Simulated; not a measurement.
# TiS2Li, r2SCAN: a self-consistent calculation at fixed positions

Program: an electronic-structure code (development build), plane waves with its own PAW datasets. The cell is strained, with displaced atoms. It was generated, and needn't be a real material.

## Input

Lengths are in Å, energies in eV and positions fractional. Keys for the starting density, mixing and convergence are left out.

```yaml
crystal:
  lattice:
    - [3.419408, -0.000257, 0.002066]
    - [-1.709927, 2.950325, 0.012592]
    - [0.003455, 0.026309, 5.715147]
  atoms:
    - { symbol: Ti, position: [0.983425, 0.995365, 0.000827] }
    - { symbol: S, position: [0.354418, 0.663423, 0.243797] }
    - { symbol: S, position: [0.677616, 0.34243, 0.756214] }
    - { symbol: Li, position: [0.021768, 0.008706, 0.491409] }
kpoints:
  mp_grid: { grid: [6, 6, 3], shift: [0.0, 0.0, 0.5] }
magnetization:
  spin_polarized: false
scf:
  occupations: { method: fermi_dirac, width: 0.0543 }
  lower_state_search: "off"
hamiltonian:
  pseudopotentials: { kind: paw }
  xc: r2scan
basis:
  ecutwfc: 500
```

## Result

- Free energy: -4527.3863 eV per cell, -1131.8466 eV per atom (its zero depends on the PAW datasets)
- Energy extrapolated to zero smearing: -4527.3716 eV per cell
- Valence electrons: 27
- k-points at the start of the run: 56
- Spin: not polarised

Electrons near each atom are the smooth valence density's integral over a sphere (radii in Å: Ti 1.40, S 1.32, Li 1.40). The spheres may overlap, only waves up to 11 Å⁻¹ are summed, and the values aren't ionic charges.

| Atom | Electrons |
|---|---|
| Ti 1 | 11.22 |
| S 2 | 5.61 |
| S 3 | 5.58 |
| Li 4 | 3.15 |

Long-wave Fourier components of the smooth valence density, as the integral over the cell of the density times exp(-iG·r), in electrons:

| h k l | d, Å | Re | Im |
|---|---|---|---|
| 0 0 1 | 5.715 | 8.03 | -0.18 |
| 1 -1 0 | 2.959 | 6.76 | 0.59 |
| 1 0 0 | 2.958 | 6.25 | 0.78 |
| 0 1 0 | 2.950 | 6.25 | 0.17 |
| 0 0 2 | 2.857 | 3.84 | 0.13 |
| 1 0 1 | 2.633 | 1.16 | 1.18 |
| 0 1 1 | 2.631 | 8.14 | 0.10 |
| 1 -1 -1 | 2.631 | 0.99 | 1.09 |
| 1 -1 1 | 2.624 | 8.32 | 0.21 |
| 1 0 -1 | 2.621 | 8.08 | 0.71 |
| 0 1 -1 | 2.612 | 1.22 | 0.48 |
| 0 1 2 | 2.062 | 7.63 | 0.14 |
| 1 0 2 | 2.061 | 7.25 | 0.36 |
| 1 -1 -2 | 2.059 | 7.03 | 0.09 |

This state isn't known to be the ground state.
